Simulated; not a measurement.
# NaNbO3, HSE06: a self-consistent calculation at fixed positions

Program: an electronic-structure code (development build), plane waves with its own PAW datasets. The cell matches entry 1011064 of the Crystallography Open Database, at 1.027 times its volume per atom.

## Input

Lengths are in Å, energies in eV and positions fractional. Keys for the starting density, mixing and convergence are left out.

```yaml
crystal:
  lattice:
    - [3.9402843, 0.0, 0.0]
    - [0.0, 3.9402843, 0.0]
    - [0.0, 0.0, 3.9402843]
  atoms:
    - { symbol: Na, position: [0.0, 0.0, 0.0] }
    - { symbol: Nb, position: [0.5, 0.5, 0.5], spin: 1.0 }
    - { symbol: O, position: [0.5, 0.5, 0.0] }
    - { symbol: O, position: [0.0, 0.5, 0.5] }
    - { symbol: O, position: [0.5, 0.0, 0.5] }
kpoints:
  mp_grid: { grid: [3, 3, 3], shift: [0, 0, 0] }
magnetization:
  spin_polarized: true
scf:
  occupations: { method: cold, width: 0.0487 }
hamiltonian:
  pseudopotentials: { kind: paw }
  xc: hse06
basis:
  ecutwfc: 420
```

## Result

The hybrid ran on the mesh above. Its free energy and density were then corrected to a 5×5×5 mesh, by adding the change that a PBE run showed between the two meshes.

- Free energy: -7747.6350 eV per cell, -1549.5270 eV per atom (its zero depends on the PAW datasets)
- Valence electrons: 40
- k-points at the start of the run: 4
- Spin: collinear, with every site's spin moment under 0.01 μB

Electrons near each atom are the smooth valence density's integral over a sphere (radii in Å: Na 1.40, Nb 1.40, O 0.95). The spheres may overlap, only waves up to 11 Å⁻¹ are summed, and the values aren't ionic charges.

| Atom | Electrons |
|---|---|
| Na 1 | 8.20 |
| Nb 2 | 12.04 |
| O 3 | 5.81 |
| O 4 | 5.81 |
| O 5 | 5.81 |

Long-wave Fourier components of the smooth valence density, as its integral over the cell times exp(-iG·r), in electrons:

| h k l | d, Å | Re | Im |
|---|---|---|---|
| 0 0 1 | 3.940 | -6.19 | 0.00 |
| 0 1 0 | 3.940 | -6.19 | 0.00 |
| 1 0 0 | 3.940 | -6.19 | 0.00 |
| 0 1 1 | 2.786 | 8.12 | 0.00 |
| 0 1 -1 | 2.786 | 8.12 | 0.00 |
| 1 0 1 | 2.786 | 8.12 | 0.00 |
| 1 0 -1 | 2.786 | 8.12 | 0.00 |
| 1 1 0 | 2.786 | 8.12 | 0.00 |
| 1 -1 0 | 2.786 | 8.12 | 0.00 |
| 1 1 1 | 2.275 | 11.9 | 0.00 |
| 1 1 -1 | 2.275 | 11.9 | 0.00 |
| 1 -1 1 | 2.275 | 11.9 | 0.00 |
| 1 -1 -1 | 2.275 | 11.9 | 0.00 |
| 0 0 2 | 1.970 | 17.9 | 0.00 |

This state isn't known to be the ground state.
